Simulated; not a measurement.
# F8Li4Cs4, r2SCAN: a self-consistent calculation at fixed positions

Program: an electronic-structure code (development build), plane waves with its own PAW datasets. The cell is a known structure type with other elements put in, at an estimated volume, with no exact symmetry. It was generated, and needn't be a real material.

## Input

Lengths are in Å, energies in eV and positions fractional. Keys for the starting density, mixing and convergence are left out.

```yaml
crystal:
  lattice:
    - [6.00259549, -0.2226102, -0.08385946]
    - [3.21687025, -5.66284623, -0.18604515]
    - [0.22962406, -0.20681659, -7.98636565]
  atoms:
    - { symbol: F, position: [0.656607, 0.679266, 0.745543] }
    - { symbol: F, position: [0.347398, 0.330604, 0.244709] }
    - { symbol: Li, position: [0.453756, 0.585714, 0.641126] }
    - { symbol: Li, position: [0.961814, 0.580315, 0.861277] }
    - { symbol: Li, position: [0.538874, 0.41437, 0.362917] }
    - { symbol: Li, position: [0.03642, 0.429744, 0.139026] }
    - { symbol: Cs, position: [0.660226, 0.182565, 0.922843] }
    - { symbol: Cs, position: [0.168093, 0.176411, 0.571544] }
    - { symbol: Cs, position: [0.346673, 0.819837, 0.068857] }
    - { symbol: Cs, position: [0.847106, 0.819801, 0.419904] }
    - { symbol: F, position: [0.157696, 0.70238, 0.749155] }
    - { symbol: F, position: [0.845302, 0.306528, 0.246997] }
    - { symbol: F, position: [0.591619, 0.297243, 0.575476] }
    - { symbol: F, position: [0.114937, 0.290644, 0.925053] }
    - { symbol: F, position: [0.407063, 0.703321, 0.4211] }
    - { symbol: F, position: [0.892085, 0.699705, 0.076371] }
kpoints:
  mp_grid: { grid: [4, 3, 3], shift: [0.5, 0.5, 0.0] }
magnetization:
  spin_polarized: false
scf:
  occupations: { method: gaussian, width: 0.0261 }
  lower_state_search: "off"
hamiltonian:
  pseudopotentials: { kind: paw }
  xc: r2scan
basis:
  ecutwfc: 500
```

## Result

- Free energy: -30066.5591 eV per cell, -1879.1599 eV per atom (its zero depends on the PAW datasets)
- Energy extrapolated to zero smearing: -30066.5591 eV per cell
- Valence electrons: 104
- k-points at the start of the run: 18
- Spin: not polarised

Electrons near each atom are the smooth valence density's integral over a sphere (radii in Å: F 0.96, Li 1.40, Cs 1.40). The spheres may overlap, only waves up to 11 Å⁻¹ are summed, and the values aren't ionic charges.

| Atom | Electrons |
|---|---|
| F 1 | 6.74 |
| F 2 | 6.74 |
| Li 3 | 5.04 |
| Li 4 | 4.79 |
| Li 5 | 5.08 |
| Li 6 | 5.43 |
| Cs 7 | 6.71 |
| Cs 8 | 6.71 |
| Cs 9 | 6.71 |
| Cs 10 | 6.71 |
| F 11 | 6.75 |
| F 12 | 6.74 |
| F 13 | 6.78 |
| F 14 | 6.78 |
| F 15 | 6.78 |
| F 16 | 6.80 |

Long-wave Fourier components of the smooth valence density, as its integral over the cell times exp(-iG·r), in electrons:

| h k l | d, Å | Re | Im |
|---|---|---|---|
| 0 0 1 | 7.975 | 0.32 | -0.17 |
| 0 1 0 | 5.535 | -16.0 | 0.36 |
| 1 1 0 | 5.436 | 0.86 | 0.15 |
| 1 0 0 | 5.109 | -1.27 | -0.49 |
| 0 1 1 | 4.657 | -7.11 | 0.65 |
| 1 1 1 | 4.624 | -13.1 | -0.10 |
| 0 1 -1 | 4.444 | 6.91 | -1.28 |
| 1 1 -1 | 4.370 | -14.8 | -0.40 |
| 1 0 1 | 4.324 | 14.8 | -0.38 |
| 1 0 -1 | 4.281 | 13.1 | 0.39 |
| 0 0 2 | 3.987 | -1.16 | -0.39 |
| 0 1 2 | 3.314 | 10.0 | 0.16 |
| 1 1 2 | 3.312 | -2.39 | 0.30 |
| 1 2 0 | 3.250 | 1.97 | -0.58 |

This state isn't known to be the ground state.
